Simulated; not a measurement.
# Pb2Rh2, PBEsol: a self-consistent calculation at fixed positions

Program: an electronic-structure code (development build), plane waves with its own PAW datasets. The cell is a known structure type with other elements put in, then strained and with its atoms displaced. It was generated, and needn't be a real material.

## Input

Lengths are in Å, energies in eV and positions fractional. Keys for the starting density, mixing and convergence are left out.

```yaml
crystal:
  lattice:
    - [4.185544, -0.011903, 0.030031]
    - [-2.10308, 3.641065, 0.002419]
    - [0.038561, 0.025849, 5.351716]
  atoms:
    - { symbol: Pb, position: [0.994241, 0.012789, 0.002778] }
    - { symbol: Pb, position: [0.002774, 0.020716, 0.475416] }
    - { symbol: Rh, position: [0.343848, 0.655412, 0.261311] }
    - { symbol: Rh, position: [0.658332, 0.330154, 0.736281] }
kpoints:
  mp_grid: { grid: [5, 5, 4], shift: [0.0, 0.5, 0.5] }
magnetization:
  spin_polarized: false
scf:
  occupations: { method: methfessel_paxton, width: 0.034 }
  lower_state_search: "off"
hamiltonian:
  pseudopotentials: { kind: paw }
  xc: pbesol
basis:
  ecutwfc: 420
```

## Result

- Free energy: -36184.4421 eV per cell, -9046.1105 eV per atom (its zero depends on the PAW datasets)
- Energy extrapolated to zero smearing: -36184.4422 eV per cell
- Valence electrons: 62
- k-points at the start of the run: 50
- Spin: not polarised

Electrons near each atom are the smooth valence density's integral over a sphere (radii in Å: Pb 1.40, Rh 1.40). The spheres may overlap, only waves up to 11 Å⁻¹ are summed, and the values aren't ionic charges.

| Atom | Electrons |
|---|---|
| Pb 1 | 12.36 |
| Pb 2 | 12.44 |
| Rh 3 | 16.31 |
| Rh 4 | 16.16 |

Long-wave Fourier components of the smooth valence density, as its integral over the cell times exp(-iG·r), in electrons:

| h k l | d, Å | Re | Im |
|---|---|---|---|
| 0 0 1 | 5.351 | -2.16 | -1.93 |
| 1 -1 0 | 3.636 | 7.18 | 2.60 |
| 0 1 0 | 3.635 | 4.78 | -2.44 |
| 1 0 0 | 3.618 | 4.13 | 0.24 |
| 1 0 1 | 3.022 | -16.9 | -0.90 |
| 0 1 1 | 3.021 | 19.1 | 0.12 |
| 1 -1 1 | 3.018 | 20.4 | -2.19 |
| 1 -1 -1 | 2.997 | -18.6 | 2.45 |
| 0 1 -1 | 2.993 | -17.0 | 0.94 |
| 1 0 -1 | 2.974 | 18.7 | 1.40 |
| 0 0 2 | 2.676 | -6.33 | 1.49 |
| 1 0 2 | 2.169 | 19.7 | 1.50 |
| 0 1 2 | 2.165 | 15.3 | 0.64 |
| 1 -1 2 | 2.163 | 13.4 | 2.21 |

This state isn't known to be the ground state.
